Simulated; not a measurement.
# Sr2Sn2H2Ga, PBE: a self-consistent calculation at fixed positions

Program: an electronic-structure code (development build), plane waves with its own PAW datasets. The cell is a crystal's, with a point defect. It was generated, and needn't be a real material.

## Input

Lengths are in Å, energies in eV and positions fractional. Keys for the starting density, mixing and convergence are left out.

```yaml
crystal:
  lattice:
    - [6.868475, 3.83242, 0.088476]
    - [-2.289763, 3.832889, 0.06888]
    - [0.011346, 0.098653, 5.20501]
  atoms:
    - { symbol: Sr, position: [0.985438, 0.021845, 0.984138] }
    - { symbol: Sr, position: [0.508599, 0.508433, 0.030817] }
    - { symbol: Sn, position: [0.145928, 0.470116, 0.445603] }
    - { symbol: Sn, position: [0.650681, 0.018803, 0.419591] }
    - { symbol: H, position: [0.331351, 0.948416, 0.953006] }
    - { symbol: H, position: [0.786024, 0.526507, 0.901775] }
    - { symbol: Ga, position: [0.327787, 0.003882, 0.575761] }
kpoints:
  mp_grid: { grid: [3, 4, 4], shift: [0.5, 0.0, 0.5] }
magnetization:
  spin_polarized: false
scf:
  occupations: { method: fermi_dirac }
  lower_state_search: "off"
hamiltonian:
  pseudopotentials: { kind: paw }
  xc: pbe
basis:
  ecutwfc: 420
```

## Result

- Free energy: -22952.7533 eV per cell, -3278.9648 eV per atom (its zero depends on the PAW datasets)
- Energy extrapolated to zero smearing: -22952.6814 eV per cell
- Valence electrons: 63
- k-points at the start of the run: 24
- Spin: not polarised

Electrons near each atom are the smooth valence density's integral over a sphere (radii in Å: Sr 1.40, Sn 1.40, H 0.66, Ga 1.40). The spheres may overlap, only waves up to 11 Å⁻¹ are summed, and the values aren't ionic charges.

| Atom | Electrons |
|---|---|
| Sr 1 | 7.97 |
| Sr 2 | 8.05 |
| Sn 3 | 12.24 |
| Sn 4 | 12.21 |
| H 5 | 0.60 |
| H 6 | 0.60 |
| Ga 7 | 12.00 |

Long-wave Fourier components of the smooth valence density, as its integral over the cell times exp(-iG·r), in electrons:

| h k l | d, Å | Re | Im |
|---|---|---|---|
| 1 0 0 | 7.860 | -5.70 | -9.12 |
| 0 0 1 | 5.202 | -14.7 | -4.03 |
| 0 1 0 | 4.461 | 10.7 | -3.62 |
| 1 0 1 | 4.385 | 8.99 | 10.2 |
| 1 0 -1 | 4.292 | -1.73 | 9.31 |
| 1 -1 0 | 3.931 | -4.71 | 6.87 |
| 2 0 0 | 3.930 | -0.97 | -8.92 |
| 1 1 0 | 3.831 | -5.92 | 3.60 |
| 0 1 1 | 3.440 | -9.10 | 7.04 |
| 0 1 -1 | 3.335 | -6.96 | -1.68 |
| 2 0 1 | 3.172 | 6.87 | 7.80 |
| 1 -1 -1 | 3.160 | 11.3 | -6.75 |
| 1 1 1 | 3.142 | 32.5 | -5.21 |
| 1 -1 1 | 3.112 | 30.8 | -3.60 |

This state isn't known to be the ground state.
